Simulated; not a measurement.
# MnCu2Ga3LiRu, r2SCAN: a self-consistent calculation at fixed positions

Program: an electronic-structure code (development build), plane waves with its own PAW datasets. The cell is a stack of two films. It was generated, and needn't be a real material.

## Input

Lengths are in Å, energies in eV and positions fractional. Keys for the starting density, mixing and convergence are left out.

```yaml
crystal:
  lattice:
    - [4.173146, -0.033869, 0.07127]
    - [2.115904, -3.608446, 0.044237]
    - [0.126971, -0.017696, 8.214296]
  atoms:
    - { symbol: Mn, position: [0.170104, 0.281054, 0.270073], spin: 4.5 }
    - { symbol: Cu, position: [0.87469, 0.93249, 0.161944], spin: 1.0 }
    - { symbol: Cu, position: [0.504359, 0.586135, 0.396288], spin: 1.0 }
    - { symbol: Ga, position: [0.529051, 0.610199, 0.067184] }
    - { symbol: Ga, position: [0.077629, 0.03471, 0.55598] }
    - { symbol: Ga, position: [0.415434, 0.343007, 0.809747] }
    - { symbol: Li, position: [0.761093, 0.686617, 0.674014] }
    - { symbol: Ru, position: [0.082341, 0.007823, 0.93489], spin: 2.0 }
kpoints:
  mp_grid: { grid: [5, 5, 3], shift: [0.0, 0.0, 0.5] }
magnetization:
  spin_polarized: true
scf:
  occupations: { method: fermi_dirac }
hamiltonian:
  pseudopotentials: { kind: paw }
  xc: r2scan
basis:
  ecutwfc: 500
```

## Result

- Free energy: -34630.5015 eV per cell, -4328.8127 eV per atom (its zero depends on the PAW datasets)
- Energy extrapolated to zero smearing: -34630.4400 eV per cell
- Valence electrons: 111
- k-points at the start of the run: 38
- Spin: collinear
- Total spin moment of the cell: about 4.2 μB

Electrons near each atom are the smooth valence density's integral over a sphere (radii in Å: Mn 1.40, Cu 1.40, Ga 1.40, Li 1.40, Ru 1.40). The spheres may overlap, only waves up to 11 Å⁻¹ are summed, and the values aren't ionic charges. The spin moments are the program's own, from other spheres that don't overlap.

| Atom | Electrons | Spin moment, μB |
|---|---|---|
| Mn 1 | 14.22 | 3.91 |
| Cu 2 | 19.22 | 0.07 |
| Cu 3 | 18.71 | 0.05 |
| Ga 4 | 12.88 | -0.01 |
| Ga 5 | 12.12 | -0.01 |
| Ga 6 | 12.13 | 0.00 |
| Li 7 | 2.94 | -0.01 |
| Ru 8 | 15.75 | 0.07 |

Long-wave Fourier components of the smooth valence density, as its integral over the cell times exp(-iG·r), in electrons:

| h k l | d, Å | Re | Im |
|---|---|---|---|
| 0 0 1 | 8.211 | 9.87 | -21.6 |
| 0 0 2 | 4.105 | -0.26 | 3.83 |
| 1 1 0 | 3.633 | 30.0 | -8.18 |
| 0 1 0 | 3.591 | 5.61 | 0.68 |
| 1 0 0 | 3.582 | 1.18 | -9.87 |
| 1 1 1 | 3.360 | -1.16 | 12.6 |
| 1 0 1 | 3.315 | 12.9 | 2.51 |
| 0 1 1 | 3.295 | 19.2 | 4.74 |
| 1 1 -1 | 3.285 | 4.95 | 11.7 |
| 0 1 -1 | 3.285 | 1.87 | -1.30 |
| 1 0 -1 | 3.252 | -1.13 | 7.09 |
| 1 1 2 | 2.763 | 32.7 | -19.7 |
| 0 0 3 | 2.737 | -9.76 | -1.50 |
| 1 0 2 | 2.734 | 14.9 | -18.2 |

This state isn't known to be the ground state.
